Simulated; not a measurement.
# Pd5I2Y, PBE: a self-consistent calculation at fixed positions

Program: an electronic-structure code (development build), plane waves with its own PAW datasets. The cell is a known structure type with other elements put in, at an estimated volume. It was generated, and needn't be a real material.

## Input

Lengths are in Å, energies in eV and positions fractional. Keys for the starting density, mixing and convergence are left out.

```yaml
crystal:
  lattice:
    - [0.0, 4.125441, 0.0]
    - [4.125441, 0.0, 0.0]
    - [2.06272, 2.06272, -9.956749]
  atoms:
    - { symbol: Pd, position: [0.0, 0.0, 0.0] }
    - { symbol: I, position: [0.18277, 0.18277, 0.63446] }
    - { symbol: I, position: [0.81723, 0.81723, 0.36554] }
    - { symbol: Pd, position: [0.58894, 0.08894, 0.82212] }
    - { symbol: Pd, position: [0.08894, 0.58894, 0.82212] }
    - { symbol: Pd, position: [0.41106, 0.91106, 0.17788] }
    - { symbol: Pd, position: [0.91106, 0.41106, 0.17788] }
    - { symbol: "Y", position: [0.5, 0.5, 0.0] }
kpoints:
  mp_grid: { grid: [5, 5, 2], shift: [0.0, 0.0, 0.5] }
magnetization:
  spin_polarized: false
scf:
  occupations: { method: fermi_dirac }
  lower_state_search: "off"
hamiltonian:
  pseudopotentials: { kind: paw }
  xc: pbe
basis:
  ecutwfc: 420
```

## Result

- Free energy: -53742.3199 eV per cell, -6717.7900 eV per atom (its zero depends on the PAW datasets)
- Energy extrapolated to zero smearing: -53742.2744 eV per cell
- Valence electrons: 135
- k-points at the start of the run: 15
- Spin: not polarised

Electrons near each atom are the smooth valence density's integral over a sphere (radii in Å: Pd 1.40, I 1.40, Y 1.40). The spheres may overlap, only waves up to 11 Å⁻¹ are summed, and the values aren't ionic charges.

| Atom | Electrons |
|---|---|
| Pd 1 | 17.51 |
| I 2 | 15.09 |
| I 3 | 15.09 |
| Pd 4 | 17.41 |
| Pd 5 | 17.41 |
| Pd 6 | 17.41 |
| Pd 7 | 17.41 |
| Y 8 | 9.32 |

Long-wave Fourier components of the smooth valence density, as its integral over the cell times exp(-iG·r), in electrons:

| h k l | d, Å | Re | Im |
|---|---|---|---|
| 0 0 1 | 9.957 | 36.2 | 0.00 |
| 0 0 2 | 4.978 | -17.4 | 0.00 |
| 0 1 0 | 4.040 | 17.1 | 0.00 |
| 1 0 0 | 4.040 | 17.1 | 0.00 |
| 0 1 1 | 4.040 | 17.1 | 0.00 |
| 1 0 1 | 4.040 | 17.1 | 0.00 |
| 0 1 2 | 3.504 | -14.9 | 0.00 |
| 0 1 -1 | 3.504 | -14.9 | 0.00 |
| 1 0 2 | 3.504 | -14.9 | 0.00 |
| 1 0 -1 | 3.504 | -14.9 | 0.00 |
| 0 0 3 | 3.319 | -12.6 | 0.00 |
| 1 1 1 | 2.917 | -9.47 | 0.00 |
| 1 -1 0 | 2.917 | -9.47 | 0.00 |
| 0 1 3 | 2.865 | 22.8 | 0.00 |

This state isn't known to be the ground state.
